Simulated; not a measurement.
# Ge2Sn2Zr2, a composed functional: a self-consistent calculation at fixed positions

Program: an electronic-structure code (development build), plane waves with its own PAW datasets. The cell is a known structure type with other elements put in, then strained and with its atoms displaced. It was generated, and needn't be a real material.

## Input

Lengths are in Å, energies in eV and positions fractional. Keys for the starting density, mixing and convergence are left out.

```yaml
crystal:
  lattice:
    - [3.683346, 0.016945, 0.030961]
    - [0.016945, 3.666447, 0.017162]
    - [0.068865, 0.038172, 7.971718]
  atoms:
    - { symbol: Ge, position: [0.026758, 0.991957, 0.004157] }
    - { symbol: Ge, position: [0.510379, 0.483252, 0.992483] }
    - { symbol: Sn, position: [0.009412, 0.492342, 0.634686] }
    - { symbol: Sn, position: [0.501599, 0.004582, 0.372117] }
    - { symbol: Zr, position: [0.016316, 0.497073, 0.234666] }
    - { symbol: Zr, position: [0.496853, 0.008814, 0.758324] }
kpoints:
  mp_grid: { grid: [3, 3, 2], shift: [0, 0, 0] }
magnetization:
  spin_polarized: false
scf:
  occupations: { method: gaussian, width: 0.0438 }
hamiltonian:
  pseudopotentials: { kind: paw }
  xc: { exchange: pbesol, correlation: pbesol, exx: { coeff: 0.389 } }
basis:
  ecutwfc: 420
```

## Result

The hybrid ran on the mesh above. Its free energy and density were then corrected to a 5×5×3 mesh, by adding the change that a PBEsol run showed between the two meshes.

- Free energy: -28834.7611 eV per cell, -4805.7935 eV per atom (its zero depends on the PAW datasets)
- Valence electrons: 80
- k-points at the start of the run: 10
- Spin: not polarised

Electrons near each atom are the smooth valence density's integral over a sphere (radii in Å: Ge 1.40, Sn 1.40, Zr 1.40). The spheres may overlap, only waves up to 11 Å⁻¹ are summed, and the values aren't ionic charges.

| Atom | Electrons |
|---|---|
| Ge 1 | 13.52 |
| Ge 2 | 13.52 |
| Sn 3 | 12.51 |
| Sn 4 | 12.50 |
| Zr 5 | 10.40 |
| Zr 6 | 10.45 |

Long-wave Fourier components of the smooth valence density, as its integral over the cell times exp(-iG·r), in electrons:

| h k l | d, Å | Re | Im |
|---|---|---|---|
| 0 0 1 | 7.971 | 10.5 | 0.69 |
| 0 0 2 | 3.985 | 5.04 | -0.18 |
| 1 0 0 | 3.683 | -0.26 | -2.50 |
| 0 1 0 | 3.666 | 0.09 | -1.88 |
| 1 0 1 | 3.365 | 0.34 | -1.84 |
| 0 1 1 | 3.343 | -0.10 | -0.68 |
| 1 0 -1 | 3.322 | 0.65 | 0.06 |
| 0 1 -1 | 3.319 | -1.02 | 0.44 |
| 1 0 2 | 2.728 | -1.37 | -18.1 |
| 0 1 2 | 2.711 | 0.64 | 15.0 |
| 0 1 -2 | 2.686 | 0.65 | -15.0 |
| 1 0 -2 | 2.682 | 0.09 | 17.3 |
| 0 0 3 | 2.657 | 27.0 | -0.32 |
| 1 1 0 | 2.610 | -6.15 | 0.26 |

This state isn't known to be the ground state.
